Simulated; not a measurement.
# O4Cl2Cd2Bi2, r2SCAN: a self-consistent calculation at fixed positions

Program: an electronic-structure code (development build), plane waves with its own PAW datasets. The cell matches entry 2012362 of the Crystallography Open Database, at 0.973 times its volume per atom.

## Input

Lengths are in Å, energies in eV and positions fractional. Keys for the starting density, mixing and convergence are left out.

```yaml
crystal:
  lattice:
    - [7.519249, 0.0, 0.0]
    - [0.0, 4.102301, 0.0]
    - [-1.200119, 0.0, 5.883502]
  atoms:
    - { symbol: O, position: [0.864, 0.25, 0.513] }
    - { symbol: O, position: [0.136, 0.75, 0.487] }
    - { symbol: O, position: [0.4, 0.25, 0.555] }
    - { symbol: O, position: [0.6, 0.75, 0.445] }
    - { symbol: Cl, position: [0.8182, 0.75, 0.036] }
    - { symbol: Cl, position: [0.1818, 0.25, 0.964] }
    - { symbol: Cd, position: [0.9092, 0.75, 0.6637] }
    - { symbol: Cd, position: [0.0908, 0.25, 0.3363] }
    - { symbol: Bi, position: [0.5954, 0.25, 0.3101] }
    - { symbol: Bi, position: [0.4046, 0.75, 0.6899] }
kpoints:
  mp_grid: { grid: [3, 5, 3], shift: [0.0, 0.5, 0.0] }
magnetization:
  spin_polarized: false
scf:
  occupations: { method: fermi_dirac }
  lower_state_search: "off"
hamiltonian:
  pseudopotentials: { kind: paw }
  xc: r2scan
basis:
  ecutwfc: 500
```

## Result

- Free energy: -45802.9631 eV per cell, -4580.2963 eV per atom (its zero depends on the PAW datasets)
- Energy extrapolated to zero smearing: -45802.9631 eV per cell
- Valence electrons: 108
- k-points at the start of the run: 15
- Spin: not polarised

Electrons near each atom are the smooth valence density's integral over a sphere (radii in Å: O 0.95, Cl 1.28, Cd 1.40, Bi 1.40). The spheres may overlap, only waves up to 11 Å⁻¹ are summed, and the values aren't ionic charges.

| Atom | Electrons |
|---|---|
| O 1 | 5.71 |
| O 2 | 5.71 |
| O 3 | 5.73 |
| O 4 | 5.73 |
| Cl 5 | 6.25 |
| Cl 6 | 6.25 |
| Cd 7 | 18.74 |
| Cd 8 | 18.74 |
| Bi 9 | 12.78 |
| Bi 10 | 12.78 |

Long-wave Fourier components of the smooth valence density, as the integral over the cell of the density times exp(-iG·r), in electrons:

| h k l | d, Å | Re | Im |
|---|---|---|---|
| 1 0 0 | 7.367 | 13.0 | 0.00 |
| 0 0 1 | 5.883 | -37.5 | 0.00 |
| 1 0 -1 | 5.124 | -2.22 | 0.00 |
| 1 0 1 | 4.206 | -3.06 | 0.00 |
| 2 0 0 | 3.684 | 15.3 | 0.00 |
| 1 1 0 | 3.584 | -12.0 | 0.00 |
| 1 -1 0 | 3.584 | 12.0 | 0.00 |
| 2 0 -1 | 3.447 | 25.3 | 0.00 |
| 0 1 1 | 3.365 | -35.1 | 0.00 |
| 0 1 -1 | 3.365 | 35.1 | 0.00 |
| 1 1 -1 | 3.202 | 4.34 | 0.00 |
| 1 -1 -1 | 3.202 | -4.34 | 0.00 |
| 1 0 -2 | 2.942 | -5.60 | 0.00 |
| 0 0 2 | 2.942 | -1.80 | 0.00 |

This state isn't known to be the ground state.
